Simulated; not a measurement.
# TaO7SrLi2, a composed functional: a self-consistent calculation at fixed positions

Program: an electronic-structure code (development build), plane waves with its own PAW datasets. The cell is a crystal's, with a point defect. It was generated, and needn't be a real material.

## Input

Lengths are in Å, energies in eV and positions fractional. Keys for the starting density, mixing and convergence are left out.

```yaml
crystal:
  lattice:
    - [-0.066738, 4.001728, -0.034461]
    - [3.976953, -0.066738, -0.053235]
    - [2.077754, 2.046888, -9.230867]
  atoms:
    - { symbol: Ta, position: [0.391961, 0.435718, 0.190606] }
    - { symbol: O, position: [0.220445, 0.244906, 0.433743] }
    - { symbol: O, position: [0.788304, 0.799309, 0.565565] }
    - { symbol: O, position: [0.595607, 0.155809, 0.8034] }
    - { symbol: O, position: [0.138033, 0.544199, 0.839511] }
    - { symbol: O, position: [0.448174, 0.899602, 0.174687] }
    - { symbol: O, position: [0.937555, 0.467685, 0.186177] }
    - { symbol: Sr, position: [0.012224, 0.015413, 0.022681] }
    - { symbol: O, position: [0.548035, 0.450641, 0.980297] }
    - { symbol: Li, position: [0.678425, 0.258911, 0.478512] }
    - { symbol: Li, position: [0.256401, 0.657584, 0.502002] }
kpoints:
  mp_grid: { grid: [5, 5, 2], shift: [0.5, 0.0, 0.5] }
magnetization:
  spin_polarized: false
scf:
  occupations: { method: fermi_dirac, width: 0.0136 }
  lower_state_search: "off"
hamiltonian:
  pseudopotentials: { kind: paw }
  xc: { exchange: pbe, correlation: pbe }
basis:
  ecutwfc: 420
```

## Result

- Free energy: -17852.5828 eV per cell, -1622.9621 eV per atom (its zero depends on the PAW datasets)
- Energy extrapolated to zero smearing: -17852.5779 eV per cell
- Valence electrons: 71
- k-points at the start of the run: 25
- Spin: not polarised

Electrons near each atom are the smooth valence density's integral over a sphere (radii in Å: Ta 1.40, O 0.95, Sr 1.40, Li 1.40). The spheres may overlap, only waves up to 11 Å⁻¹ are summed, and the values aren't ionic charges.

| Atom | Electrons |
|---|---|
| Ta 1 | 12.08 |
| O 2 | 5.54 |
| O 3 | 5.32 |
| O 4 | 5.13 |
| O 5 | 5.20 |
| O 6 | 5.87 |
| O 7 | 5.85 |
| Sr 8 | 8.25 |
| O 9 | 5.54 |
| Li 10 | 3.17 |
| Li 11 | 3.11 |

Long-wave Fourier components of the smooth valence density, as its integral over the cell times exp(-iG·r), in electrons:

| h k l | d, Å | Re | Im |
|---|---|---|---|
| 0 0 1 | 9.184 | 12.7 | -11.9 |
| 0 0 2 | 4.592 | 3.46 | -6.50 |
| 1 0 1 | 3.923 | -10.1 | 1.96 |
| 0 1 1 | 3.906 | -6.36 | 3.34 |
| 1 0 0 | 3.893 | -4.91 | -5.17 |
| 0 1 0 | 3.863 | -8.73 | -6.68 |
| 1 0 2 | 3.376 | 11.0 | 4.82 |
| 0 1 2 | 3.376 | 15.0 | -0.02 |
| 1 0 -1 | 3.321 | 4.77 | -4.39 |
| 0 1 -1 | 3.293 | -1.24 | -6.93 |
| 0 0 3 | 3.061 | -20.6 | 2.02 |
| 1 -1 0 | 2.868 | 3.36 | 1.78 |
| 1 1 1 | 2.773 | 1.21 | 0.64 |
| 1 -1 -1 | 2.743 | -3.21 | 2.50 |

This state isn't known to be the ground state.
